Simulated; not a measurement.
# SeTh, PBE with spin-orbit coupling: a self-consistent calculation at fixed positions

Program: an electronic-structure code (development build), plane waves with its own PAW datasets. The cell is a known structure type with other elements put in, then strained and with its atoms displaced. It was generated, and needn't be a real material.

## Input

Lengths are in Å, energies in eV and positions fractional. Keys for the starting density, mixing and convergence are left out.

```yaml
crystal:
  lattice:
    - [0.022998, 2.97289, 3.090451]
    - [3.099473, -0.04203, 3.155479]
    - [3.091563, 3.030008, -0.03412]
  atoms:
    - { symbol: Se, position: [0.001723, 0.934286, 0.017048] }
    - { symbol: Th, position: [0.522331, 0.478005, 0.498615] }
kpoints:
  mp_grid: { grid: [5, 5, 5], shift: [0.0, 0.0, 0.0] }
magnetization:
  noncollinear: true
  spin_orbit: true
scf:
  occupations: { method: fermi_dirac }
hamiltonian:
  pseudopotentials: { kind: paw_fr }
  xc: pbe
basis:
  ecutwfc: 420
```

## Result

- Free energy: -18778.9734 eV per cell, -9389.4867 eV per atom (its zero depends on the PAW datasets)
- Energy extrapolated to zero smearing: -18778.9371 eV per cell
- Valence electrons: 28
- k-points at the start of the run: 63
- Spin: spinor wavefunctions, with every site's spin moment under 0.01 μB

Electrons near each atom are the smooth valence density's integral over a sphere (radii in Å: Se 1.40, Th 1.40). The spheres may overlap, only waves up to 11 Å⁻¹ are summed, and the values aren't ionic charges.

| Atom | Electrons |
|---|---|
| Se 1 | 15.18 |
| Th 2 | 8.50 |

Long-wave Fourier components of the smooth valence density, as the integral over the cell of the density times exp(-iG·r), in electrons:

| h k l | d, Å | Re | Im |
|---|---|---|---|
| 0 1 0 | 3.601 | 5.89 | 4.17 |
| 0 0 1 | 3.590 | 6.80 | -1.35 |
| 1 1 1 | 3.537 | 6.38 | 3.48 |
| 1 0 0 | 3.502 | 6.97 | 0.58 |
| 1 1 0 | 3.139 | 14.4 | 4.35 |
| 0 1 1 | 3.084 | 14.5 | 3.91 |
| 1 0 1 | 3.021 | 14.6 | -1.78 |
| 0 1 -1 | 2.213 | 9.11 | 4.49 |
| 1 2 1 | 2.211 | 8.19 | 5.83 |
| 1 0 -1 | 2.189 | 10.1 | 0.58 |
| 1 1 2 | 2.164 | 9.81 | 1.60 |
| 1 -1 0 | 2.153 | 9.08 | -3.86 |
| 2 1 1 | 2.143 | 9.47 | 2.14 |
| 1 2 0 | 1.905 | 4.20 | 5.22 |

This state isn't known to be the ground state.
